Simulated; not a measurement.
# LiGa3Pd, PBE: a self-consistent calculation at fixed positions

Program: an electronic-structure code (development build), plane waves with its own PAW datasets. The cell is a known structure type with other elements put in, then strained and with its atoms displaced. It was generated, and needn't be a real material.

## Input

Lengths are in Å, energies in eV and positions fractional. Keys for the starting density, mixing and convergence are left out.

```yaml
crystal:
  lattice:
    - [-0.003089, 4.178892, 0.00417]
    - [4.165315, -0.003089, 0.002459]
    - [2.077988, 2.082601, -5.291259]
  atoms:
    - { symbol: Li, position: [0.635617, 0.627087, 0.731227] }
    - { symbol: Ga, position: [0.743121, 0.258897, 0.494724] }
    - { symbol: Ga, position: [0.249826, 0.741571, 0.498966] }
    - { symbol: Pd, position: [0.005419, 0.98931, 0.005355] }
    - { symbol: Ga, position: [0.409813, 0.401472, 0.203789] }
kpoints:
  mp_grid: { grid: [5, 5, 4], shift: [0.0, 0.5, 0.5] }
magnetization:
  spin_polarized: false
scf:
  occupations: { method: fermi_dirac }
  lower_state_search: "off"
hamiltonian:
  pseudopotentials: { kind: paw }
  xc: pbe
basis:
  ecutwfc: 420
```

## Result

- Free energy: -18525.8337 eV per cell, -3705.1667 eV per atom (its zero depends on the PAW datasets)
- Energy extrapolated to zero smearing: -18525.7969 eV per cell
- Valence electrons: 60
- k-points at the start of the run: 50
- Spin: not polarised

Electrons near each atom are the smooth valence density's integral over a sphere (radii in Å: Li 1.40, Ga 1.40, Pd 1.40). The spheres may overlap, only waves up to 11 Å⁻¹ are summed, and the values aren't ionic charges.

| Atom | Electrons |
|---|---|
| Li 1 | 3.07 |
| Ga 2 | 12.01 |
| Ga 3 | 12.01 |
| Pd 4 | 16.93 |
| Ga 5 | 12.05 |

Long-wave Fourier components of the smooth valence density, as its integral over the cell times exp(-iG·r), in electrons:

| h k l | d, Å | Re | Im |
|---|---|---|---|
| 0 0 1 | 5.295 | -4.14 | -9.36 |
| 1 0 0 | 3.890 | 3.32 | -4.36 |
| 1 0 1 | 3.885 | 5.30 | 4.20 |
| 0 1 0 | 3.878 | 2.82 | -3.46 |
| 0 1 1 | 3.875 | 5.21 | 5.08 |
| 1 -1 0 | 2.952 | 4.34 | -2.16 |
| 1 1 1 | 2.948 | 4.33 | -1.51 |
| 1 0 -1 | 2.699 | 14.6 | -7.22 |
| 0 1 -1 | 2.694 | 15.9 | -5.94 |
| 1 0 2 | 2.694 | 14.7 | 5.60 |
| 0 1 2 | 2.691 | 14.7 | 6.97 |
| 0 0 2 | 2.647 | 18.6 | -5.07 |
| 1 -1 -1 | 2.579 | 29.1 | 5.54 |
| 1 1 0 | 2.578 | 29.6 | 6.69 |

This state isn't known to be the ground state.
